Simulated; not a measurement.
# Rh2Au, PBE: a self-consistent calculation at fixed positions

Program: an electronic-structure code (development build), plane waves with its own PAW datasets. The cell is a known structure type with other elements put in, at an estimated volume. It was generated, and needn't be a real material.

## Input

Lengths are in Å, energies in eV and positions fractional. Keys for the starting density, mixing and convergence are left out.

```yaml
crystal:
  lattice:
    - [0.0, 2.995008, 0.0]
    - [2.995008, 0.0, 0.0]
    - [1.497504, 1.497504, -5.379176]
  atoms:
    - { symbol: Rh, position: [0.34, 0.34, 0.32] }
    - { symbol: Rh, position: [0.66, 0.66, 0.68] }
    - { symbol: Au, position: [0.0, 0.0, 0.0] }
kpoints:
  mp_grid: { grid: [6, 6, 4], shift: [0.5, 0.5, 0.5] }
magnetization:
  spin_polarized: false
scf:
  occupations: { method: fermi_dirac }
  lower_state_search: "off"
hamiltonian:
  pseudopotentials: { kind: paw }
  xc: pbe
basis:
  ecutwfc: 420
```

## Result

- Free energy: -25954.1926 eV per cell, -8651.3975 eV per atom (its zero depends on the PAW datasets)
- Energy extrapolated to zero smearing: -25954.1041 eV per cell
- Valence electrons: 53
- k-points at the start of the run: 42
- Spin: not polarised

Electrons near each atom are the smooth valence density's integral over a sphere (radii in Å: Rh 1.40, Au 1.40). The spheres may overlap, only waves up to 11 Å⁻¹ are summed, and the values aren't ionic charges.

| Atom | Electrons |
|---|---|
| Rh 1 | 16.07 |
| Rh 2 | 16.07 |
| Au 3 | 18.01 |

Long-wave Fourier components of the smooth valence density, as its integral over the cell times exp(-iG·r), in electrons:

| h k l | d, Å | Re | Im |
|---|---|---|---|
| 0 0 1 | 5.379 | 3.75 | 0.00 |
| 0 1 0 | 2.885 | 0.23 | 0.00 |
| 0 1 1 | 2.885 | 0.23 | 0.00 |
| 1 0 0 | 2.885 | 0.23 | 0.00 |
| 1 0 1 | 2.885 | 0.23 | 0.00 |
| 0 0 2 | 2.690 | -1.78 | 0.00 |
| 0 1 -1 | 2.299 | 24.7 | 0.00 |
| 1 0 -1 | 2.299 | 24.7 | 0.00 |
| 0 1 2 | 2.299 | 24.7 | 0.00 |
| 1 0 2 | 2.299 | 24.7 | 0.00 |
| 1 1 1 | 2.118 | 22.2 | 0.00 |
| 1 -1 0 | 2.118 | 22.2 | 0.00 |
| 1 1 0 | 1.971 | 1.31 | 0.00 |
| 1 1 2 | 1.971 | 1.31 | 0.00 |

This state isn't known to be the ground state.
